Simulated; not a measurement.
# GeSrP2O8, r2SCAN: a self-consistent calculation at fixed positions

Program: an electronic-structure code (development build), plane waves with its own PAW datasets. The cell matches entry 1563127 of the Crystallography Open Database, at 1.026 times its volume per atom.

## Input

Lengths are in Å, energies in eV and positions fractional. Keys for the starting density, mixing and convergence are left out.

```yaml
crystal:
  lattice:
    - [3.967915, 2.557577, 0.0]
    - [3.967915, -2.557577, 0.0]
    - [0.525764, 0.0, -7.39995]
  atoms:
    - { symbol: Ge, position: [0.0, 0.0, 0.0] }
    - { symbol: Sr, position: [0.0, 0.0, 0.5] }
    - { symbol: P, position: [0.3665, 0.3665, 0.794] }
    - { symbol: P, position: [0.6335, 0.6335, 0.206] }
    - { symbol: O, position: [0.232, 0.232, 0.9533] }
    - { symbol: O, position: [0.768, 0.768, 0.0467] }
    - { symbol: O, position: [0.3095, 0.3095, 0.6023] }
    - { symbol: O, position: [0.6905, 0.6905, 0.3977] }
    - { symbol: O, position: [0.7283, 0.2341, 0.8132] }
    - { symbol: O, position: [0.7659, 0.2717, 0.1868] }
    - { symbol: O, position: [0.2717, 0.7659, 0.1868] }
    - { symbol: O, position: [0.2341, 0.7283, 0.8132] }
kpoints:
  mp_grid: { grid: [4, 4, 3], shift: [0.5, 0.5, 0.5] }
magnetization:
  spin_polarized: false
scf:
  occupations: { method: fermi_dirac, width: 0.0104 }
  lower_state_search: "off"
hamiltonian:
  pseudopotentials: { kind: paw }
  xc: r2scan
basis:
  ecutwfc: 500
```

## Result

- Free energy: -13934.7366 eV per cell, -1161.2281 eV per atom (its zero depends on the PAW datasets)
- Energy extrapolated to zero smearing: -13934.7366 eV per cell
- Valence electrons: 82
- k-points at the start of the run: 16
- Spin: not polarised

Electrons near each atom are the smooth valence density's integral over a sphere (radii in Å: Ge 1.40, Sr 1.40, P 1.39, O 0.95). The spheres may overlap, only waves up to 11 Å⁻¹ are summed, and the values aren't ionic charges.

| Atom | Electrons |
|---|---|
| Ge 1 | 14.34 |
| Sr 2 | 7.94 |
| P 3 | 9.53 |
| P 4 | 9.53 |
| O 5 | 5.99 |
| O 6 | 5.99 |
| O 7 | 5.90 |
| O 8 | 5.90 |
| O 9 | 5.95 |
| O 10 | 5.95 |
| O 11 | 5.95 |
| O 12 | 5.95 |

Long-wave Fourier components of the smooth valence density, as the integral over the cell of the density times exp(-iG·r), in electrons:

| h k l | d, Å | Re | Im |
|---|---|---|---|
| 0 0 1 | 7.400 | 17.2 | 0.00 |
| 0 1 0 | 4.296 | 10.8 | 0.00 |
| 1 0 0 | 4.296 | 10.8 | 0.00 |
| 1 1 0 | 3.958 | 18.5 | 0.00 |
| 0 1 1 | 3.779 | 19.7 | 0.00 |
| 1 0 1 | 3.779 | 19.7 | 0.00 |
| 0 0 2 | 3.700 | 9.52 | 0.00 |
| 0 1 -1 | 3.655 | -3.80 | 0.00 |
| 1 0 -1 | 3.655 | -3.80 | 0.00 |
| 1 1 1 | 3.598 | -3.04 | 0.00 |
| 1 1 -1 | 3.392 | 19.5 | 0.00 |
| 0 1 2 | 2.858 | 13.1 | 0.00 |
| 1 0 2 | 2.858 | 13.1 | 0.00 |
| 1 1 2 | 2.804 | -4.50 | 0.00 |

This state isn't known to be the ground state.
